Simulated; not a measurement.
# Mg2S2O8Cr2F6, PBE: a self-consistent calculation at fixed positions

Program: an electronic-structure code (development build), plane waves with its own PAW datasets. The cell is a stack of two films. It was generated, and needn't be a real material.

## Input

Lengths are in Å, energies in eV and positions fractional. Keys for the starting density, mixing and convergence are left out.

```yaml
crystal:
  lattice:
    - [4.448563, 0.03981, -0.043958]
    - [0.057087, 6.530933, 0.320442]
    - [-0.071005, 0.360932, 7.902658]
  atoms:
    - { symbol: Mg, position: [0.913914, 0.887034, 0.281271] }
    - { symbol: Mg, position: [0.929443, 0.382246, 0.28801] }
    - { symbol: S, position: [0.388249, 0.647225, 0.474844] }
    - { symbol: S, position: [0.437843, 0.142689, 0.069927] }
    - { symbol: O, position: [0.556242, 0.82313, 0.415575] }
    - { symbol: O, position: [0.25351, 0.335988, 0.142542] }
    - { symbol: O, position: [0.257169, 0.935448, 0.142949] }
    - { symbol: O, position: [0.57219, 0.452333, 0.413131] }
    - { symbol: O, position: [0.800461, 0.642548, 0.114298] }
    - { symbol: O, position: [0.018427, 0.141818, 0.434991] }
    - { symbol: O, position: [0.710726, 0.138664, 0.15311] }
    - { symbol: O, position: [0.09995, 0.637259, 0.39388] }
    - { symbol: Cr, position: [0.787613, 0.96736, 0.65873] }
    - { symbol: Cr, position: [0.776047, 0.470651, 0.670576] }
    - { symbol: F, position: [0.118436, 0.376402, 0.786665] }
    - { symbol: F, position: [0.631689, 0.524011, 0.879597] }
    - { symbol: F, position: [0.621675, 0.226842, 0.658398] }
    - { symbol: F, position: [0.951172, 0.019877, 0.890483] }
    - { symbol: F, position: [0.459418, 0.879031, 0.777597] }
    - { symbol: F, position: [0.941032, 0.72886, 0.667025] }
kpoints:
  mp_grid: { grid: [4, 3, 3], shift: [0.5, 0.0, 0.5] }
magnetization:
  spin_polarized: false
scf:
  occupations: { method: fermi_dirac }
  lower_state_search: "off"
hamiltonian:
  pseudopotentials: { kind: paw }
  xc: pbe
basis:
  ecutwfc: 420
```

## Result

- Free energy: -21785.4581 eV per cell, -1089.2729 eV per atom (its zero depends on the PAW datasets)
- Energy extrapolated to zero smearing: -21785.1336 eV per cell
- Valence electrons: 150
- k-points at the start of the run: 18
- Spin: not polarised

Electrons near each atom are the smooth valence density's integral over a sphere (radii in Å: Mg 1.40, S 1.32, O 0.95, Cr 1.40, F 0.96). The spheres may overlap, only waves up to 11 Å⁻¹ are summed, and the values aren't ionic charges.

| Atom | Electrons |
|---|---|
| Mg 1 | 9.95 |
| Mg 2 | 10.04 |
| S 3 | 8.91 |
| S 4 | 8.00 |
| O 5 | 6.04 |
| O 6 | 5.73 |
| O 7 | 5.73 |
| O 8 | 5.80 |
| O 9 | 5.33 |
| O 10 | 5.54 |
| O 11 | 6.14 |
| O 12 | 6.09 |
| Cr 13 | 14.54 |
| Cr 14 | 14.61 |
| F 15 | 6.63 |
| F 16 | 6.58 |
| F 17 | 6.80 |
| F 18 | 6.58 |
| F 19 | 6.64 |
| F 20 | 6.85 |

Long-wave Fourier components of the smooth valence density, as its integral over the cell times exp(-iG·r), in electrons:

| h k l | d, Å | Re | Im |
|---|---|---|---|
| 0 0 1 | 7.874 | -16.3 | 5.48 |
| 0 1 0 | 6.509 | -0.17 | 0.89 |
| 0 1 1 | 5.268 | 5.62 | -10.7 |
| 0 1 -1 | 4.798 | 8.37 | -6.98 |
| 1 0 0 | 4.447 | 13.9 | 32.7 |
| 0 0 2 | 3.937 | -27.8 | -9.54 |
| 1 0 -1 | 3.906 | 12.4 | -4.38 |
| 1 0 1 | 3.839 | -19.9 | -18.7 |
| 1 1 0 | 3.705 | 0.51 | -1.40 |
| 1 -1 0 | 3.640 | 3.68 | -1.03 |
| 0 1 2 | 3.520 | -7.40 | -6.07 |
| 1 1 1 | 3.401 | -6.63 | -3.63 |
| 1 -1 -1 | 3.395 | 5.69 | -5.93 |
| 1 1 -1 | 3.305 | -6.93 | -3.86 |

This state isn't known to be the ground state.
